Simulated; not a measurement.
# Au2Ru2K4, a composed functional: a self-consistent calculation at fixed positions

Program: an electronic-structure code (development build), plane waves with its own PAW datasets. The cell is a known structure type with other elements put in, then strained and with its atoms displaced. It was generated, and needn't be a real material.

## Input

Lengths are in Å, energies in eV and positions fractional. Keys for the starting density, mixing and convergence are left out.

```yaml
crystal:
  lattice:
    - [4.854023, 3.683878, 0.008215]
    - [4.848333, -3.676348, -0.003959]
    - [-0.002682, -0.010154, -6.181741]
  atoms:
    - { symbol: Au, position: [0.518243, 0.498542, 0.004849] }
    - { symbol: Au, position: [0.517029, 0.489287, 0.465122] }
    - { symbol: Ru, position: [0.260937, 0.740177, 0.738035] }
    - { symbol: Ru, position: [0.739263, 0.233641, 0.262602] }
    - { symbol: K, position: [0.643481, 0.963077, 0.769198] }
    - { symbol: K, position: [0.313202, 0.016572, 0.251247] }
    - { symbol: K, position: [0.942569, 0.698981, 0.287293] }
    - { symbol: K, position: [0.048201, 0.329165, 0.768471] }
kpoints:
  mp_grid: { grid: [3, 3, 3], shift: [0.5, 0.5, 0.5] }
magnetization:
  spin_polarized: false
scf:
  occupations: { method: fermi_dirac }
  lower_state_search: "off"
hamiltonian:
  pseudopotentials: { kind: paw }
  xc:
    exchange: { pbe: { weight: 1.0, kappa: 0.503, mu: 0.1091 } }
    correlation: lyp
basis:
  ecutwfc: 420
```

## Result

- Free energy: -43508.7516 eV per cell, -5438.5939 eV per atom (its zero depends on the PAW datasets)
- Energy extrapolated to zero smearing: -43508.5647 eV per cell
- Valence electrons: 106
- k-points at the start of the run: 14
- Spin: not polarised

Electrons near each atom are the smooth valence density's integral over a sphere (radii in Å: Au 1.40, Ru 1.40, K 1.40). The spheres may overlap, only waves up to 11 Å⁻¹ are summed, and the values aren't ionic charges.

| Atom | Electrons |
|---|---|
| Au 1 | 18.02 |
| Au 2 | 18.21 |
| Ru 3 | 15.04 |
| Ru 4 | 15.45 |
| K 5 | 7.89 |
| K 6 | 7.89 |
| K 7 | 7.88 |
| K 8 | 7.87 |

Long-wave Fourier components of the smooth valence density, as its integral over the cell times exp(-iG·r), in electrons:

| h k l | d, Å | Re | Im |
|---|---|---|---|
| 0 0 1 | 6.182 | -1.81 | -4.02 |
| 1 0 0 | 5.868 | -28.5 | 3.06 |
| 0 1 0 | 5.859 | -24.0 | 0.23 |
| 1 1 0 | 4.851 | 39.2 | -1.41 |
| 1 0 -1 | 4.263 | -19.5 | -2.36 |
| 0 1 1 | 4.257 | -15.0 | -0.67 |
| 1 0 1 | 4.249 | 16.7 | 2.43 |
| 0 1 -1 | 4.248 | 15.7 | -1.38 |
| 1 1 -1 | 3.818 | -3.23 | 3.48 |
| 1 1 1 | 3.815 | -0.07 | -7.79 |
| 1 -1 0 | 3.680 | -0.91 | -2.53 |
| 1 -1 -1 | 3.167 | 23.0 | 7.62 |
| 1 -1 1 | 3.158 | -19.9 | -1.92 |
| 0 0 2 | 3.091 | -16.8 | 9.29 |

This state isn't known to be the ground state.
